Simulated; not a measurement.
# Tm2SO2, r2SCAN +U: a self-consistent calculation at fixed positions

Program: an electronic-structure code (development build), plane waves with its own PAW datasets. The cell matches entry 4124661 of the Crystallography Open Database, at 1.037 times its volume per atom.

## Input

Lengths are in Å, energies in eV and positions fractional. Keys for the starting density, mixing and convergence are left out.

```yaml
crystal:
  lattice:
    - [3.7926503, 0.0, 0.0]
    - [-1.89632515, 3.28453436, 0.0]
    - [0.0, 0.0, 6.6176535]
  atoms:
    - { symbol: Tm, position: [0.3333, 0.6667, 0.29], spin: 2.0 }
    - { symbol: Tm, position: [0.6667, 0.3333, 0.71], spin: -2.0 }
    - { symbol: S, position: [0.0, 0.0, 0.0] }
    - { symbol: O, position: [0.3333, 0.6667, 0.64] }
    - { symbol: O, position: [0.6667, 0.3333, 0.36] }
kpoints:
  mp_grid: { grid: [6, 6, 3], shift: [0.0, 0.0, 0.5] }
magnetization:
  spin_polarized: true
scf:
  occupations: { method: gaussian, width: 0.0617 }
hamiltonian:
  pseudopotentials: { kind: paw }
  xc: r2scan
  hubbard:
    projectors: atomic
    sites:
      - { species: Tm, l: f, u_eff: 4.34 }
      - { species: O, l: p, u_eff: 2.31 }
basis:
  ecutwfc: 500
```

## Result

- Free energy: -27898.8820 eV per cell, -5579.7764 eV per atom (its zero depends on the PAW datasets)
- Energy extrapolated to zero smearing: -27898.8820 eV per cell
- Valence electrons: 64
- k-points at the start of the run: 34
- Spin: collinear
- Total spin moment of the cell: about 0.0 μB

Electrons near each atom are the smooth valence density's integral over a sphere (radii in Å: Tm 1.40, S 1.32, O 0.95). The spheres may overlap, only waves up to 11 Å⁻¹ are summed, and the values aren't ionic charges. The spin moments are the program's own, from other spheres that don't overlap.

| Atom | Electrons | Spin moment, μB |
|---|---|---|
| Tm 1 | 20.72 | 1.99 |
| Tm 2 | 20.72 | -1.99 |
| S 3 | 5.43 | 0.00 |
| O 4 | 5.81 | 0.01 |
| O 5 | 5.81 | -0.01 |

Long-wave Fourier components of the smooth valence density, as its integral over the cell times exp(-iG·r), in electrons:

| h k l | d, Å | Re | Im |
|---|---|---|---|
| 0 0 1 | 6.618 | -12.4 | 0.00 |
| 0 0 2 | 3.309 | -27.4 | 0.00 |
| 0 1 0 | 3.284 | -18.2 | 0.00 |
| 1 0 0 | 3.284 | -18.2 | 0.00 |
| 1 -1 0 | 3.284 | -18.2 | 0.00 |
| 0 1 1 | 2.942 | 29.1 | 0.00 |
| 0 1 -1 | 2.942 | -10.3 | 0.00 |
| 1 0 1 | 2.942 | -10.3 | 0.00 |
| 1 0 -1 | 2.942 | 29.1 | 0.00 |
| 1 -1 1 | 2.942 | 29.1 | 0.00 |
| 1 -1 -1 | 2.942 | -10.3 | 0.00 |
| 0 1 2 | 2.331 | 8.96 | 0.00 |
| 0 1 -2 | 2.331 | 18.3 | 0.00 |
| 1 0 2 | 2.331 | 18.3 | 0.00 |

This state isn't known to be the ground state. An open f shell has many self-consistent states, and a run often ends in a higher one.
